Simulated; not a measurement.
# O3TiLa, a composed functional: a self-consistent calculation at fixed positions

Program: an electronic-structure code (development build), plane waves with its own PAW datasets. The cell is strained, with displaced atoms. It was generated, and needn't be a real material.

## Input

Lengths are in Å, energies in eV and positions fractional. Keys for the starting density, mixing and convergence are left out.

```yaml
crystal:
  lattice:
    - [3.751563, 0.004092, -0.003944]
    - [0.004092, 3.817361, 0.015042]
    - [-0.003944, 0.015042, 3.879803]
  atoms:
    - { symbol: O, position: [0.524014, 0.504644, 0.02194] }
    - { symbol: O, position: [0.990854, 0.463725, 0.514747] }
    - { symbol: O, position: [0.467336, 0.027275, 0.560913] }
    - { symbol: Ti, position: [0.457967, 0.528231, 0.480756], spin: 1.0 }
    - { symbol: La, position: [0.011748, 0.00967, 0.015944] }
kpoints:
  mp_grid: { grid: [5, 5, 5], shift: [0, 0, 0] }
magnetization:
  spin_polarized: true
scf:
  occupations: { method: fermi_dirac }
hamiltonian:
  pseudopotentials: { kind: paw }
  xc:
    exchange: pbe
    correlation: pbe
    exx: [{ coeff: 0.203, omega: 0.526 }, { coeff: 0.088 }]
basis:
  ecutwfc: 420
```

## Result

- Free energy: -10461.6703 eV per cell, -2092.3341 eV per atom (its zero depends on the PAW datasets)
- Energy extrapolated to zero smearing: -10461.6504 eV per cell
- Valence electrons: 41
- k-points at the start of the run: 63
- Spin: collinear
- Total spin moment of the cell: about 0.9 μB

Electrons near each atom are the smooth valence density's integral over a sphere (radii in Å: O 0.95, Ti 1.40, La 1.40). The spheres may overlap, only waves up to 11 Å⁻¹ are summed, and the values aren't ionic charges. The spin moments are the program's own, from other spheres that don't overlap.

| Atom | Electrons | Spin moment, μB |
|---|---|---|
| O 1 | 5.84 | 0.00 |
| O 2 | 5.87 | 0.00 |
| O 3 | 5.84 | 0.00 |
| Ti 4 | 12.81 | 0.41 |
| La 5 | 8.22 | 0.08 |

Long-wave Fourier components of the smooth valence density, as the integral over the cell of the density times exp(-iG·r), in electrons:

| h k l | d, Å | Re | Im |
|---|---|---|---|
| 0 0 1 | 3.880 | -7.64 | 0.06 |
| 0 1 0 | 3.817 | -7.80 | -0.71 |
| 1 0 0 | 3.752 | -7.58 | -2.63 |
| 0 1 1 | 2.732 | 6.51 | 2.63 |
| 0 1 -1 | 2.710 | 5.36 | -1.87 |
| 1 0 -1 | 2.700 | 5.07 | 2.83 |
| 1 0 1 | 2.694 | 5.25 | 2.56 |
| 1 1 0 | 2.679 | 5.75 | -1.95 |
| 1 -1 0 | 2.673 | 5.27 | 1.44 |
| 1 1 1 | 2.208 | 6.62 | -3.24 |
| 1 -1 -1 | 2.208 | 6.30 | 0.63 |
| 1 1 -1 | 2.200 | 6.40 | 2.69 |
| 1 -1 1 | 2.194 | 7.56 | -4.92 |
| 0 0 2 | 1.940 | 13.5 | -2.54 |

This state isn't known to be the ground state. A hybrid can settle in a wrong state on a partly filled d or f shell, so these values are doubtful.
